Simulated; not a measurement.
# Na2Ta2Ge2O10, PBE: a self-consistent calculation at fixed positions

Program: an electronic-structure code (development build), plane waves with its own PAW datasets. The cell is strained, with displaced atoms. It was generated, and needn't be a real material.

## Input

Lengths are in Å, energies in eV and positions fractional. Keys for the starting density, mixing and convergence are left out.

```yaml
crystal:
  lattice:
    - [3.436689, 4.511165, 0.05099]
    - [3.405279, -4.487065, -0.030363]
    - [3.09258, -0.050332, -6.864916]
  atoms:
    - { symbol: Na, position: [0.331296, 0.68175, 0.244158] }
    - { symbol: Na, position: [0.667605, 0.325705, 0.751275] }
    - { symbol: Ta, position: [0.000546, 0.002383, 0.999933] }
    - { symbol: Ta, position: [0.000658, 0.006657, 0.501127] }
    - { symbol: Ge, position: [0.313122, 0.692756, 0.751212] }
    - { symbol: Ge, position: [0.679909, 0.319333, 0.2424] }
    - { symbol: O, position: [0.060129, 0.924296, 0.257545] }
    - { symbol: O, position: [0.924494, 0.042862, 0.759133] }
    - { symbol: O, position: [0.638849, 0.745968, 0.590278] }
    - { symbol: O, position: [0.237596, 0.355887, 0.912508] }
    - { symbol: O, position: [0.357761, 0.229197, 0.423039] }
    - { symbol: O, position: [0.76015, 0.644334, 0.096636] }
    - { symbol: O, position: [0.294914, 0.884653, 0.892211] }
    - { symbol: O, position: [0.11555, 0.712609, 0.603314] }
    - { symbol: O, position: [0.705284, 0.11172, 0.103046] }
    - { symbol: O, position: [0.90362, 0.303675, 0.383545] }
kpoints:
  mp_grid: { grid: [4, 4, 3], shift: [0.5, 0.0, 0.5] }
magnetization:
  spin_polarized: false
scf:
  occupations: { method: fermi_dirac }
  lower_state_search: "off"
hamiltonian:
  pseudopotentials: { kind: paw }
  xc: pbe
basis:
  ecutwfc: 420
```

## Result

- Free energy: -37112.8797 eV per cell, -2319.5550 eV per atom (its zero depends on the PAW datasets)
- Energy extrapolated to zero smearing: -37112.8797 eV per cell
- Valence electrons: 132
- k-points at the start of the run: 24
- Spin: not polarised

Electrons near each atom are the smooth valence density's integral over a sphere (radii in Å: Na 1.40, Ta 1.40, Ge 1.40, O 0.95). The spheres may overlap, only waves up to 11 Å⁻¹ are summed, and the values aren't ionic charges.

| Atom | Electrons |
|---|---|
| Na 1 | 8.30 |
| Na 2 | 8.27 |
| Ta 3 | 11.97 |
| Ta 4 | 11.95 |
| Ge 5 | 14.61 |
| Ge 6 | 14.43 |
| O 7 | 5.78 |
| O 8 | 5.82 |
| O 9 | 5.73 |
| O 10 | 5.78 |
| O 11 | 5.76 |
| O 12 | 5.83 |
| O 13 | 5.83 |
| O 14 | 5.81 |
| O 15 | 5.79 |
| O 16 | 5.76 |

Long-wave Fourier components of the smooth valence density, as its integral over the cell times exp(-iG·r), in electrons:

| h k l | d, Å | Re | Im |
|---|---|---|---|
| 0 0 1 | 6.873 | 0.96 | 0.01 |
| 1 0 0 | 5.164 | 11.7 | -0.42 |
| 0 1 0 | 5.098 | 12.7 | 1.40 |
| 0 1 1 | 4.997 | -12.9 | 0.65 |
| 1 0 1 | 4.986 | 12.9 | 0.58 |
| 1 -1 0 | 4.498 | -0.38 | -1.40 |
| 1 -1 -1 | 3.795 | 9.71 | 0.74 |
| 1 -1 1 | 3.733 | -11.6 | 1.21 |
| 1 0 -1 | 3.602 | -16.2 | 1.69 |
| 0 1 -1 | 3.553 | 15.5 | -1.53 |
| 0 1 2 | 3.451 | 36.6 | -0.66 |
| 0 0 2 | 3.437 | -16.4 | -0.69 |
| 1 0 2 | 3.424 | 37.6 | 0.57 |
| 1 1 1 | 3.417 | -0.01 | 1.70 |

This state isn't known to be the ground state.
